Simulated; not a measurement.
# Ca8In4, a composed functional: a self-consistent calculation at fixed positions

Program: an electronic-structure code (development build), plane waves with its own PAW datasets. The cell is strained, with displaced atoms. It was generated, and needn't be a real material.

## Input

Lengths are in Å, energies in eV and positions fractional. Keys for the starting density, mixing and convergence are left out.

```yaml
crystal:
  lattice:
    - [7.126113, -0.074608, 0.01668]
    - [-0.055085, 5.274655, 0.122668]
    - [0.022905, 0.228149, 9.956038]
  atoms:
    - { symbol: Ca, position: [0.033971, 0.254086, 0.705947] }
    - { symbol: Ca, position: [0.464493, 0.756972, 0.206591] }
    - { symbol: Ca, position: [0.537646, 0.246789, 0.804975] }
    - { symbol: Ca, position: [0.957936, 0.757098, 0.293589] }
    - { symbol: In, position: [0.224986, 0.248643, 0.380062] }
    - { symbol: In, position: [0.279621, 0.750418, 0.880233] }
    - { symbol: In, position: [0.729272, 0.255762, 0.118406] }
    - { symbol: In, position: [0.777918, 0.760254, 0.604276] }
    - { symbol: Ca, position: [0.177701, 0.251582, 0.067575] }
    - { symbol: Ca, position: [0.328453, 0.75624, 0.562394] }
    - { symbol: Ca, position: [0.673791, 0.239101, 0.431158] }
    - { symbol: Ca, position: [0.828506, 0.751521, 0.931405] }
kpoints:
  mp_grid: { grid: [3, 4, 2], shift: [0.5, 0.5, 0.0] }
magnetization:
  spin_polarized: false
scf:
  occupations: { method: fermi_dirac }
  lower_state_search: "off"
hamiltonian:
  pseudopotentials: { kind: paw }
  xc: { exchange: r2scan, correlation: pbesol }
basis:
  ecutwfc: 500
```

## Result

- Free energy: -37088.7448 eV per cell, -3090.7287 eV per atom (its zero depends on the PAW datasets)
- Energy extrapolated to zero smearing: -37088.6226 eV per cell
- Valence electrons: 132
- k-points at the start of the run: 12
- Spin: not polarised

Electrons near each atom are the smooth valence density's integral over a sphere (radii in Å: Ca 1.40, In 1.40). The spheres may overlap, only waves up to 11 Å⁻¹ are summed, and the values aren't ionic charges.

| Atom | Electrons |
|---|---|
| Ca 1 | 8.35 |
| Ca 2 | 8.36 |
| Ca 3 | 8.36 |
| Ca 4 | 8.36 |
| In 5 | 11.51 |
| In 6 | 11.51 |
| In 7 | 11.52 |
| In 8 | 11.51 |
| Ca 9 | 8.39 |
| Ca 10 | 8.39 |
| Ca 11 | 8.41 |
| Ca 12 | 8.38 |

Long-wave Fourier components of the smooth valence density, as its integral over the cell times exp(-iG·r), in electrons:

| h k l | d, Å | Re | Im |
|---|---|---|---|
| 0 0 1 | 9.948 | -0.21 | -1.35 |
| 1 0 0 | 7.125 | -0.04 | 0.51 |
| 1 0 1 | 5.807 | -0.06 | -0.49 |
| 1 0 -1 | 5.778 | -1.45 | -0.67 |
| 0 1 0 | 5.270 | 1.94 | 0.00 |
| 0 0 2 | 4.974 | -0.13 | 1.71 |
| 0 1 1 | 4.748 | -12.5 | -1.45 |
| 0 1 -1 | 4.570 | 9.28 | -1.22 |
| 1 -1 0 | 4.280 | -0.36 | 0.89 |
| 1 1 0 | 4.195 | -0.70 | 0.22 |
| 1 0 2 | 4.089 | 15.3 | -0.13 |
| 1 0 -2 | 4.068 | -16.2 | 2.71 |
| 1 -1 -1 | 3.982 | -6.99 | 0.09 |
| 1 1 1 | 3.922 | 7.25 | 0.13 |

This state isn't known to be the ground state.
